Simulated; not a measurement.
# Ba2N, a composed functional: a self-consistent calculation at fixed positions

Program: an electronic-structure code (development build), plane waves with its own PAW datasets. The cell matches entry 1535917 of the Crystallography Open Database, at 0.968 times its volume per atom.

## Input

Lengths are in Å, energies in eV and positions fractional. Keys for the starting density, mixing and convergence are left out.

```yaml
crystal:
  lattice:
    - [1.9739982, 1.13968371, 7.28073334]
    - [-1.9739982, 1.13968371, 7.28073334]
    - [0.0, -2.27937732, 7.28073334]
  atoms:
    - { symbol: Ba, position: [0.2669, 0.2669, 0.2669] }
    - { symbol: Ba, position: [0.7331, 0.7331, 0.7331] }
    - { symbol: "N", position: [0.0, 0.0, 0.0] }
kpoints:
  mp_grid: { grid: [5, 5, 5], shift: [0.5, 0.5, 0.5] }
magnetization:
  spin_polarized: false
scf:
  occupations: { method: fermi_dirac, width: 0.0415 }
  lower_state_search: "off"
hamiltonian:
  pseudopotentials: { kind: paw }
  xc: { exchange: { rpw86: 0.39, slater: 0.61 }, correlation: lyp }
basis:
  ecutwfc: 420
```

## Result

- Free energy: -12024.7610 eV per cell, -4008.2537 eV per atom (its zero depends on the PAW datasets)
- Energy extrapolated to zero smearing: -12024.7514 eV per cell
- Valence electrons: 25
- k-points at the start of the run: 19
- Spin: not polarised

Electrons near each atom are the smooth valence density's integral over a sphere (radii in Å: Ba 1.40, N 1.02). The spheres may overlap, only waves up to 11 Å⁻¹ are summed, and the values aren't ionic charges.

| Atom | Electrons |
|---|---|
| Ba 1 | 7.44 |
| Ba 2 | 7.44 |
| N 3 | 4.67 |

Long-wave Fourier components of the smooth valence density, as its integral over the cell times exp(-iG·r), in electrons:

| h k l | d, Å | Re | Im |
|---|---|---|---|
| 1 1 1 | 7.281 | 9.95 | 0.00 |
| 2 2 2 | 3.640 | -3.28 | 0.00 |
| 0 1 0 | 3.378 | 3.07 | 0.00 |
| 0 0 1 | 3.378 | 3.07 | 0.00 |
| 1 0 0 | 3.378 | 3.07 | 0.00 |
| 0 1 1 | 3.263 | -3.99 | 0.00 |
| 1 1 0 | 3.263 | -3.99 | 0.00 |
| 1 0 1 | 3.263 | -3.99 | 0.00 |
| 1 2 1 | 2.898 | 9.36 | 0.00 |
| 1 1 2 | 2.898 | 9.36 | 0.00 |
| 2 1 1 | 2.898 | 9.36 | 0.00 |
| 1 2 2 | 2.692 | 0.38 | 0.00 |
| 2 2 1 | 2.692 | 0.38 | 0.00 |
| 2 1 2 | 2.692 | 0.38 | 0.00 |

This state isn't known to be the ground state.
